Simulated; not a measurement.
# O8Se2Au2, PBE: a self-consistent calculation at fixed positions

Program: an electronic-structure code (development build), plane waves with its own PAW datasets. The cell is disordered. It was generated, and needn't be a real material.

## Input

Lengths are in Å, energies in eV and positions fractional. Keys for the starting density, mixing and convergence are left out.

```yaml
crystal:
  lattice:
    - [4.621165, 0.64526, -0.517971]
    - [-0.221755, 6.292593, 0.436777]
    - [-1.415749, 0.224551, 5.532754]
  atoms:
    - { symbol: O, position: [0.316037, 0.827764, 0.969358] }
    - { symbol: O, position: [0.39554, 0.124785, 0.877754] }
    - { symbol: Se, position: [0.073392, 0.544795, 0.101385] }
    - { symbol: Se, position: [0.790331, 0.271628, 0.767523] }
    - { symbol: O, position: [0.558908, 0.802736, 0.739867] }
    - { symbol: O, position: [0.570925, 0.504381, 0.082438] }
    - { symbol: O, position: [0.064354, 0.007236, 0.624444] }
    - { symbol: O, position: [0.772769, 0.829836, 0.421007] }
    - { symbol: Au, position: [0.200783, 0.530144, 0.638396] }
    - { symbol: Au, position: [0.294837, 0.092434, 0.285273] }
    - { symbol: O, position: [0.893374, 0.917572, 0.989094] }
    - { symbol: O, position: [0.578674, 0.561964, 0.419998] }
kpoints:
  mp_grid: { grid: [4, 3, 4], shift: [0.0, 0.0, 0.5] }
magnetization:
  spin_polarized: false
scf:
  occupations: { method: fermi_dirac }
  lower_state_search: "off"
hamiltonian:
  pseudopotentials: { kind: paw }
  xc: pbe
basis:
  ecutwfc: 420
```

## Result

- Free energy: -41741.4017 eV per cell, -3478.4501 eV per atom (its zero depends on the PAW datasets)
- Energy extrapolated to zero smearing: -41741.2282 eV per cell
- Valence electrons: 118
- k-points at the start of the run: 24
- Spin: not polarised

Electrons near each atom are the smooth valence density's integral over a sphere (radii in Å: O 0.95, Se 1.40, Au 1.40). The spheres may overlap, only waves up to 11 Å⁻¹ are summed, and the values aren't ionic charges.

| Atom | Electrons |
|---|---|
| O 1 | 5.21 |
| O 2 | 5.28 |
| Se 3 | 14.54 |
| Se 4 | 14.52 |
| O 5 | 5.21 |
| O 6 | 5.30 |
| O 7 | 5.23 |
| O 8 | 5.23 |
| Au 9 | 17.53 |
| Au 10 | 17.46 |
| O 11 | 5.27 |
| O 12 | 5.28 |

Long-wave Fourier components of the smooth valence density, as its integral over the cell times exp(-iG·r), in electrons:

| h k l | d, Å | Re | Im |
|---|---|---|---|
| 0 1 0 | 6.204 | -7.32 | -0.35 |
| 0 0 1 | 5.297 | 4.28 | 8.51 |
| 0 1 1 | 4.385 | 4.37 | -5.36 |
| 1 0 0 | 4.360 | 4.53 | -16.6 |
| 1 0 -1 | 4.186 | 14.3 | -1.53 |
| 1 1 0 | 3.837 | -5.24 | 0.82 |
| 0 1 -1 | 3.747 | -4.83 | 4.76 |
| 1 1 -1 | 3.492 | 5.86 | -18.9 |
| 1 -1 -1 | 3.449 | 6.66 | 9.75 |
| 1 -1 0 | 3.347 | -7.82 | 0.49 |
| 0 2 0 | 3.102 | 20.4 | -12.5 |
| 1 0 1 | 2.893 | -6.88 | 3.55 |
| 0 2 1 | 2.883 | -14.7 | -10.5 |
| 1 1 1 | 2.827 | -4.23 | 18.5 |

This state isn't known to be the ground state.
